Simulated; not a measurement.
# B2, PBE: a self-consistent calculation at fixed positions

Program: an electronic-structure code (development build), plane waves with its own PAW datasets. The system is an isolated atom, molecule or cluster in a periodic box.

## Input

Lengths are in Å, energies in eV and positions fractional. Keys for the starting density, mixing and convergence are left out.

```yaml
crystal:
  lattice:
    - [7.453224, 0.0, 0.0]
    - [0.0, 6.852009, 0.0]
    - [0.0, 0.0, 7.861203]
  atoms:
    - { symbol: B, position: [0.690425, 0.948521, 0.618876] }
    - { symbol: B, position: [0.540264, 0.003518, 0.399317] }
kpoints:
  mp_grid: { grid: [1, 1, 1], shift: [0.0, 0.0, 0.0] }
magnetization:
  spin_polarized: false
scf:
  occupations: { method: fermi_dirac }
  lower_state_search: "off"
hamiltonian:
  pseudopotentials: { kind: paw }
  xc: pbe
basis:
  ecutwfc: 420
```

## Result

- Free energy: -301.4603 eV per cell, -150.7301 eV per atom (its zero depends on the PAW datasets)
- Energy extrapolated to zero smearing: -301.2801 eV per cell
- Valence electrons: 6
- k-points at the start of the run: 1
- Spin: not polarised

Electrons near each atom are the smooth valence density's integral over a sphere (radii in Å: B 1.15). The spheres may overlap, only waves up to 11 Å⁻¹ are summed, and the values aren't ionic charges.

| Atom | Electrons |
|---|---|
| B 1 | 2.00 |
| B 2 | 2.00 |

Long-wave Fourier components of the smooth valence density, as its integral over the cell times exp(-iG·r), in electrons:

| h k l | d, Å | Re | Im |
|---|---|---|---|
| 0 0 1 | 7.861 | -3.88 | 0.22 |
| 1 0 0 | 7.453 | -3.37 | 2.99 |
| 0 1 0 | 6.852 | 4.85 | 0.74 |
| 1 0 1 | 5.409 | 1.13 | -1.12 |
| 1 0 -1 | 5.409 | 3.43 | -2.71 |
| 0 1 1 | 5.165 | -3.72 | -0.35 |
| 0 1 -1 | 5.165 | -2.64 | -0.56 |
| 1 1 0 | 5.044 | -3.44 | 2.22 |
| 1 -1 0 | 5.044 | -2.15 | 2.58 |
| 1 1 1 | 4.245 | 1.58 | -1.15 |
| 1 1 -1 | 4.245 | 3.02 | -1.72 |
| 1 -1 1 | 4.245 | 0.44 | -0.59 |
| 1 -1 -1 | 4.245 | 2.59 | -2.77 |
| 0 0 2 | 3.931 | 0.54 | -0.06 |

This state isn't known to be the ground state.
